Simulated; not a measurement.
# Zn8Tl2PdHg2, PBE: a self-consistent calculation at fixed positions

Program: an electronic-structure code (development build), plane waves with its own PAW datasets. The cell is a known structure type with other elements put in, at an estimated volume. It was generated, and needn't be a real material.

## Input

Lengths are in Å, energies in eV and positions fractional. Keys for the starting density, mixing and convergence are left out.

```yaml
crystal:
  lattice:
    - [5.120952, 3.033436, 0.0]
    - [5.120952, -3.033436, 0.0]
    - [2.909348, 0.0, -8.298503]
  atoms:
    - { symbol: Zn, position: [0.9177, 0.9177, 0.695] }
    - { symbol: Zn, position: [0.0823, 0.0823, 0.305] }
    - { symbol: Tl, position: [0.3982, 0.3982, 0.8356] }
    - { symbol: Tl, position: [0.6018, 0.6018, 0.1644] }
    - { symbol: Pd, position: [0.0, 0.0, 0.0] }
    - { symbol: Zn, position: [0.3494, 0.3494, 0.494] }
    - { symbol: Zn, position: [0.6506, 0.6506, 0.506] }
    - { symbol: Hg, position: [0.134, 0.134, 0.5993] }
    - { symbol: Hg, position: [0.866, 0.866, 0.4007] }
    - { symbol: Zn, position: [0.8965, 0.3759, 0.8711] }
    - { symbol: Zn, position: [0.6241, 0.1035, 0.1289] }
    - { symbol: Zn, position: [0.1035, 0.6241, 0.1289] }
    - { symbol: Zn, position: [0.3759, 0.8965, 0.8711] }
kpoints:
  mp_grid: { grid: [4, 4, 2], shift: [0.0, 0.0, 0.0] }
magnetization:
  spin_polarized: false
scf:
  occupations: { method: gaussian, width: 0.0504 }
  lower_state_search: "off"
hamiltonian:
  pseudopotentials: { kind: paw }
  xc: pbe
basis:
  ecutwfc: 420
```

## Result

- Free energy: -84027.9328 eV per cell, -6463.6871 eV per atom (its zero depends on the PAW datasets)
- Energy extrapolated to zero smearing: -84027.9306 eV per cell
- Valence electrons: 180
- k-points at the start of the run: 14
- Spin: not polarised

Electrons near each atom are the smooth valence density's integral over a sphere (radii in Å: Zn 1.40, Tl 1.40, Pd 1.40, Hg 1.40). The spheres may overlap, only waves up to 11 Å⁻¹ are summed, and the values aren't ionic charges.

| Atom | Electrons |
|---|---|
| Zn 1 | 11.62 |
| Zn 2 | 11.62 |
| Tl 3 | 11.29 |
| Tl 4 | 11.29 |
| Pd 5 | 18.39 |
| Zn 6 | 11.62 |
| Zn 7 | 11.62 |
| Hg 8 | 19.17 |
| Hg 9 | 19.17 |
| Zn 10 | 11.64 |
| Zn 11 | 11.64 |
| Zn 12 | 11.64 |
| Zn 13 | 11.64 |

Long-wave Fourier components of the smooth valence density, as its integral over the cell times exp(-iG·r), in electrons:

| h k l | d, Å | Re | Im |
|---|---|---|---|
| 0 0 1 | 8.299 | -0.31 | 0.00 |
| 1 0 0 | 5.138 | 29.1 | 0.00 |
| 0 1 0 | 5.138 | 29.1 | 0.00 |
| 1 1 1 | 4.948 | 36.5 | 0.00 |
| 1 1 0 | 4.833 | 15.3 | 0.00 |
| 0 1 1 | 4.760 | 12.0 | 0.00 |
| 1 0 1 | 4.760 | 12.0 | 0.00 |
| 0 0 2 | 4.149 | 18.0 | 0.00 |
| 0 1 -1 | 4.061 | -17.2 | 0.00 |
| 1 0 -1 | 4.061 | -17.2 | 0.00 |
| 1 1 2 | 3.837 | 1.20 | 0.00 |
| 1 1 -1 | 3.680 | 2.28 | 0.00 |
| 1 0 2 | 3.548 | -0.49 | 0.00 |
| 0 1 2 | 3.548 | -0.49 | 0.00 |

This state isn't known to be the ground state.
